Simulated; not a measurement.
# RbF3Mo, r2SCAN with spin-orbit coupling: a self-consistent calculation at fixed positions

Program: an electronic-structure code (development build), plane waves with its own PAW datasets. The cell is a known structure type with other elements put in, at an estimated volume. It was generated, and needn't be a real material.

## Input

Lengths are in Å, energies in eV and positions fractional. Keys for the starting density, mixing and convergence are left out.

```yaml
crystal:
  lattice:
    - [4.265261, 0.0, 0.0]
    - [0.0, 4.265261, 0.0]
    - [0.0, 0.0, 4.265261]
  atoms:
    - { symbol: Rb, position: [0.0, 0.0, 0.0] }
    - { symbol: F, position: [0.5, 0.5, 0.0] }
    - { symbol: F, position: [0.0, 0.5, 0.5] }
    - { symbol: F, position: [0.5, 0.0, 0.5] }
    - { symbol: Mo, position: [0.5, 0.5, 0.5], spin: 2, spin_axis: [0.43031, 0.85036, -0.30285] }
kpoints:
  mp_grid: { grid: [4, 4, 4], shift: [0.5, 0.5, 0.5] }
magnetization:
  noncollinear: true
  spin_orbit: true
scf:
  occupations: { method: fermi_dirac }
hamiltonian:
  pseudopotentials: { kind: paw_fr }
  xc: r2scan
basis:
  ecutwfc: 500
```

## Result

- Free energy: -10667.0077 eV per cell, -2133.4015 eV per atom (its zero depends on the PAW datasets)
- Energy extrapolated to zero smearing: -10666.9895 eV per cell
- Valence electrons: 44
- k-points at the start of the run: 32
- Spin: spinor wavefunctions
- Total spin moment of the cell: about (1.7, 3.4, -1.2) μB

Electrons near each atom are the smooth valence density's integral over a sphere (radii in Å: Rb 1.40, F 0.96, Mo 1.40). The spheres may overlap, only waves up to 11 Å⁻¹ are summed, and the values aren't ionic charges. The spin moments are the program's own, under a smooth weight round each atom that overlaps its neighbours', so an atom can show some of a neighbour's spin and they needn't add up to the total.

| Atom | Electrons | Spin moment (x, y, z), μB |
|---|---|---|
| Rb 1 | 7.47 | 0.01, 0.01, 0.00 |
| F 2 | 6.78 | 0.15, 0.30, -0.11 |
| F 3 | 6.78 | 0.15, 0.30, -0.11 |
| F 4 | 6.78 | 0.15, 0.30, -0.11 |
| Mo 5 | 12.69 | 1.15, 2.26, -0.81 |

Long-wave Fourier components of the smooth valence density, as its integral over the cell times exp(-iG·r), in electrons:

| h k l | d, Å | Re | Im |
|---|---|---|---|
| 0 0 1 | 4.265 | -10.5 | 0.00 |
| 0 1 0 | 4.265 | -10.5 | 0.00 |
| 1 0 0 | 4.265 | -10.5 | 0.00 |
| 0 1 1 | 3.016 | 6.50 | 0.00 |
| 0 1 -1 | 3.016 | 6.50 | 0.00 |
| 1 0 1 | 3.016 | 6.50 | 0.00 |
| 1 0 -1 | 3.016 | 6.50 | 0.00 |
| 1 1 0 | 3.016 | 6.50 | 0.00 |
| 1 -1 0 | 3.016 | 6.50 | 0.00 |
| 1 1 1 | 2.462 | 11.4 | 0.00 |
| 1 1 -1 | 2.462 | 11.4 | 0.00 |
| 1 -1 1 | 2.462 | 11.4 | 0.00 |
| 1 -1 -1 | 2.462 | 11.4 | 0.00 |
| 0 0 2 | 2.133 | 20.1 | 0.00 |

A later search on this cell and these settings reached a state 9.9 meV per atom lower, so the state above isn't the ground state.
